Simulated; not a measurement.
# Pd3Na3Ga6Lu2, RPBE: a self-consistent calculation at fixed positions

Program: an electronic-structure code (development build), plane waves with its own PAW datasets. The cell is a stack of two films. It was generated, and needn't be a real material.

## Input

Lengths are in Å, energies in eV and positions fractional. Keys for the starting density, mixing and convergence are left out.

```yaml
crystal:
  lattice:
    - [3.789912, -0.004442, -0.008233]
    - [0.004442, -3.750239, -0.049187]
    - [-0.041728, 0.249311, 19.236434]
  atoms:
    - { symbol: Pd, position: [0.77846, 0.93725, 0.032724] }
    - { symbol: Pd, position: [0.749107, 0.923132, 0.164617] }
    - { symbol: Pd, position: [0.798065, 0.920417, 0.297682] }
    - { symbol: Na, position: [0.278782, 0.444204, 0.096339] }
    - { symbol: Na, position: [0.317125, 0.399497, 0.234108] }
    - { symbol: Na, position: [0.273999, 0.432656, 0.366746] }
    - { symbol: Ga, position: [0.812557, 0.632866, 0.626124] }
    - { symbol: Ga, position: [0.819757, 0.593175, 0.90781] }
    - { symbol: Ga, position: [0.312526, 0.627272, 0.487044] }
    - { symbol: Ga, position: [0.301756, 0.634641, 0.768163] }
    - { symbol: Ga, position: [0.811168, 0.137381, 0.483327] }
    - { symbol: Ga, position: [0.824822, 0.150316, 0.760743] }
    - { symbol: Lu, position: [0.292058, 0.127753, 0.623015] }
    - { symbol: Lu, position: [0.316467, 0.121282, 0.907032] }
kpoints:
  mp_grid: { grid: [5, 5, 1], shift: [0.5, 0.5, 0.0] }
magnetization:
  spin_polarized: false
scf:
  occupations: { method: fermi_dirac }
  lower_state_search: "off"
hamiltonian:
  pseudopotentials: { kind: paw }
  xc: rpbe
basis:
  ecutwfc: 420
```

## Result

- Free energy: -77629.3233 eV per cell, -5544.9517 eV per atom (its zero depends on the PAW datasets)
- Energy extrapolated to zero smearing: -77629.2147 eV per cell
- Valence electrons: 209
- k-points at the start of the run: 13
- Spin: not polarised

Electrons near each atom are the smooth valence density's integral over a sphere (radii in Å: Pd 1.40, Na 1.40, Ga 1.40, Lu 1.40). The spheres may overlap, only waves up to 11 Å⁻¹ are summed, and the values aren't ionic charges.

| Atom | Electrons |
|---|---|
| Pd 1 | 17.20 |
| Pd 2 | 17.27 |
| Pd 3 | 17.20 |
| Na 4 | 8.42 |
| Na 5 | 8.47 |
| Na 6 | 8.47 |
| Ga 7 | 12.26 |
| Ga 8 | 12.26 |
| Ga 9 | 12.05 |
| Ga 10 | 11.99 |
| Ga 11 | 11.97 |
| Ga 12 | 12.01 |
| Lu 13 | 23.10 |
| Lu 14 | 23.04 |

Long-wave Fourier components of the smooth valence density, as its integral over the cell times exp(-iG·r), in electrons:

| h k l | d, Å | Re | Im |
|---|---|---|---|
| 0 0 1 | 19.231 | 4.91 | 13.8 |
| 0 0 2 | 9.616 | 1.78 | -7.39 |
| 0 0 3 | 6.410 | 0.82 | 24.6 |
| 0 0 4 | 4.808 | -11.9 | 6.63 |
| 0 0 5 | 3.846 | -17.3 | -6.07 |
| 1 0 0 | 3.790 | -2.31 | 1.03 |
| 0 1 0 | 3.749 | 27.9 | -6.70 |
| 1 0 -1 | 3.721 | -23.9 | 14.8 |
| 1 0 1 | 3.715 | 20.9 | 12.5 |
| 0 1 -1 | 3.698 | -0.83 | 7.82 |
| 0 1 1 | 3.662 | 26.4 | 1.85 |
| 1 0 -2 | 3.531 | -9.31 | -3.60 |
| 0 1 -2 | 3.524 | -1.67 | 6.66 |
| 1 0 2 | 3.521 | 6.32 | -3.48 |

This state isn't known to be the ground state.
